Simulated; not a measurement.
# Nb2B2O8, PBE: a self-consistent calculation at fixed positions

Program: an electronic-structure code (development build), plane waves with its own PAW datasets. The cell is disordered. It was generated, and needn't be a real material.

## Input

Lengths are in Å, energies in eV and positions fractional. Keys for the starting density, mixing and convergence are left out.

```yaml
crystal:
  lattice:
    - [4.648843, -0.69755, -0.504138]
    - [-0.082259, 4.310577, -0.552964]
    - [-0.265509, -0.127919, 5.626923]
  atoms:
    - { symbol: Nb, position: [0.666818, 0.868201, 0.348526] }
    - { symbol: Nb, position: [0.237321, 0.283412, 0.336691] }
    - { symbol: B, position: [0.08841, 0.84551, 0.896745] }
    - { symbol: B, position: [0.247914, 0.819809, 0.586882] }
    - { symbol: O, position: [0.327257, 0.556965, 0.815467] }
    - { symbol: O, position: [0.087975, 0.731079, 0.218941] }
    - { symbol: O, position: [0.677189, 0.742517, 0.802457] }
    - { symbol: O, position: [0.459537, 0.08797, 0.985557] }
    - { symbol: O, position: [0.7742, 0.511851, 0.019559] }
    - { symbol: O, position: [0.80771, 0.415312, 0.444942] }
    - { symbol: O, position: [0.829187, 0.08762, 0.011354] }
    - { symbol: O, position: [0.041992, 0.135766, 0.686337] }
kpoints:
  mp_grid: { grid: [4, 4, 4], shift: [0.0, 0.0, 0.5] }
magnetization:
  spin_polarized: false
scf:
  occupations: { method: fermi_dirac }
  lower_state_search: "off"
hamiltonian:
  pseudopotentials: { kind: paw }
  xc: pbe
basis:
  ecutwfc: 420
```

## Result

- Free energy: -13931.1064 eV per cell, -1160.9255 eV per atom (its zero depends on the PAW datasets)
- Energy extrapolated to zero smearing: -13931.0067 eV per cell
- Valence electrons: 80
- k-points at the start of the run: 32
- Spin: not polarised

Electrons near each atom are the smooth valence density's integral over a sphere (radii in Å: Nb 1.40, B 1.15, O 0.95). The spheres may overlap, only waves up to 11 Å⁻¹ are summed, and the values aren't ionic charges.

| Atom | Electrons |
|---|---|
| Nb 1 | 11.10 |
| Nb 2 | 11.12 |
| B 3 | 2.69 |
| B 4 | 2.57 |
| O 5 | 5.46 |
| O 6 | 5.59 |
| O 7 | 5.47 |
| O 8 | 5.52 |
| O 9 | 5.42 |
| O 10 | 5.55 |
| O 11 | 5.54 |
| O 12 | 5.50 |

Long-wave Fourier components of the smooth valence density, as the integral over the cell of the density times exp(-iG·r), in electrons:

| h k l | d, Å | Re | Im |
|---|---|---|---|
| 0 0 1 | 5.485 | 2.41 | -7.27 |
| 1 0 0 | 4.601 | 2.47 | 4.96 |
| 0 1 0 | 4.230 | 2.94 | 1.38 |
| 1 0 -1 | 3.877 | -3.99 | 5.42 |
| 0 1 -1 | 3.676 | 4.14 | 3.43 |
| 1 -1 0 | 3.432 | 6.45 | 6.39 |
| 1 0 1 | 3.254 | -1.81 | 1.99 |
| 0 1 1 | 3.098 | 0.39 | 1.47 |
| 1 -1 1 | 2.924 | -8.32 | -1.39 |
| 1 -1 -1 | 2.895 | 0.22 | -8.38 |
| 1 1 0 | 2.870 | -7.97 | -2.17 |
| 1 1 -1 | 2.822 | -2.01 | -4.37 |
| 0 0 2 | 2.743 | -1.47 | 14.0 |
| 1 0 -2 | 2.562 | -0.92 | 19.3 |

This state isn't known to be the ground state.
